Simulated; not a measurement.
# Sr4Cu4O8, PBE: a self-consistent calculation at fixed positions

Program: an electronic-structure code (development build), plane waves with its own PAW datasets. The cell matches entry 2002258 of the Crystallography Open Database, at 0.974 times its volume per atom.

## Input

Lengths are in Å, energies in eV and positions fractional. Keys for the starting density, mixing and convergence are left out.

```yaml
crystal:
  lattice:
    - [1.76660564, 8.09021143, 0.0]
    - [1.76660564, -8.09021143, 0.0]
    - [0.0, 0.0, -7.77207375]
  atoms:
    - { symbol: Sr, position: [0.3314, 0.6686, 0.375] }
    - { symbol: Sr, position: [0.3314, 0.6686, 0.875] }
    - { symbol: Sr, position: [0.6686, 0.3314, 0.125] }
    - { symbol: Sr, position: [0.6686, 0.3314, 0.625] }
    - { symbol: Cu, position: [0.061, 0.939, 0.375], spin: 1.0 }
    - { symbol: Cu, position: [0.061, 0.939, 0.875], spin: -1.0 }
    - { symbol: Cu, position: [0.939, 0.061, 0.125], spin: 1.0 }
    - { symbol: Cu, position: [0.939, 0.061, 0.625], spin: -1.0 }
    - { symbol: O, position: [0.945, 0.055, 0.375] }
    - { symbol: O, position: [0.945, 0.055, 0.875] }
    - { symbol: O, position: [0.055, 0.945, 0.125] }
    - { symbol: O, position: [0.055, 0.945, 0.625] }
    - { symbol: O, position: [0.178, 0.822, 0.375] }
    - { symbol: O, position: [0.178, 0.822, 0.875] }
    - { symbol: O, position: [0.822, 0.178, 0.125] }
    - { symbol: O, position: [0.822, 0.178, 0.625] }
kpoints:
  mp_grid: { grid: [5, 5, 3], shift: [0.5, 0.5, 0.0] }
magnetization:
  spin_polarized: true
scf:
  occupations: { method: gaussian, width: 0.027 }
hamiltonian:
  pseudopotentials: { kind: paw }
  xc: pbe
basis:
  ecutwfc: 420
```

## Result

- Free energy: -45224.5502 eV per cell, -2826.5344 eV per atom (its zero depends on the PAW datasets)
- Energy extrapolated to zero smearing: -45224.5502 eV per cell
- Valence electrons: 164
- k-points at the start of the run: 24
- Spin: collinear
- Total spin moment of the cell: about 0.0 μB

Electrons near each atom are the smooth valence density's integral over a sphere (radii in Å: Sr 1.40, Cu 1.40, O 0.95). The spheres may overlap, only waves up to 11 Å⁻¹ are summed, and the values aren't ionic charges. The spin moments are the program's own, from other spheres that don't overlap.

| Atom | Electrons | Spin moment, μB |
|---|---|---|
| Sr 1 | 8.16 | 0.00 |
| Sr 2 | 8.16 | 0.00 |
| Sr 3 | 8.16 | 0.00 |
| Sr 4 | 8.16 | 0.00 |
| Cu 5 | 19.35 | -0.15 |
| Cu 6 | 19.35 | 0.15 |
| Cu 7 | 19.35 | -0.15 |
| Cu 8 | 19.35 | 0.15 |
| O 9 | 5.68 | -0.02 |
| O 10 | 5.68 | 0.02 |
| O 11 | 5.68 | -0.02 |
| O 12 | 5.68 | 0.02 |
| O 13 | 5.66 | -0.02 |
| O 14 | 5.66 | 0.02 |
| O 15 | 5.66 | -0.02 |
| O 16 | 5.66 | 0.02 |

Long-wave Fourier components of the smooth valence density, as its integral over the cell times exp(-iG·r), in electrons:

| h k l | d, Å | Re | Im |
|---|---|---|---|
| 1 -1 0 | 8.090 | 37.6 | 0.00 |
| 2 -2 0 | 4.045 | -10.2 | 0.00 |
| 1 -1 2 | 3.503 | 26.9 | 0.00 |
| 1 -1 -2 | 3.503 | -26.9 | 0.00 |
| 0 1 0 | 3.452 | 72.9 | 0.00 |
| 1 0 0 | 3.452 | 72.9 | 0.00 |
| 1 -2 0 | 2.955 | 33.1 | 0.00 |
| 2 -1 0 | 2.955 | 33.1 | 0.00 |
| 2 -2 2 | 2.802 | 37.4 | 0.00 |
| 2 -2 -2 | 2.802 | -37.4 | 0.00 |
| 3 -3 0 | 2.697 | -13.1 | 0.00 |
| 0 1 2 | 2.581 | -42.6 | 0.00 |
| 0 1 -2 | 2.581 | 42.6 | 0.00 |
| 1 0 2 | 2.581 | 42.6 | 0.00 |

This state isn't known to be the ground state.
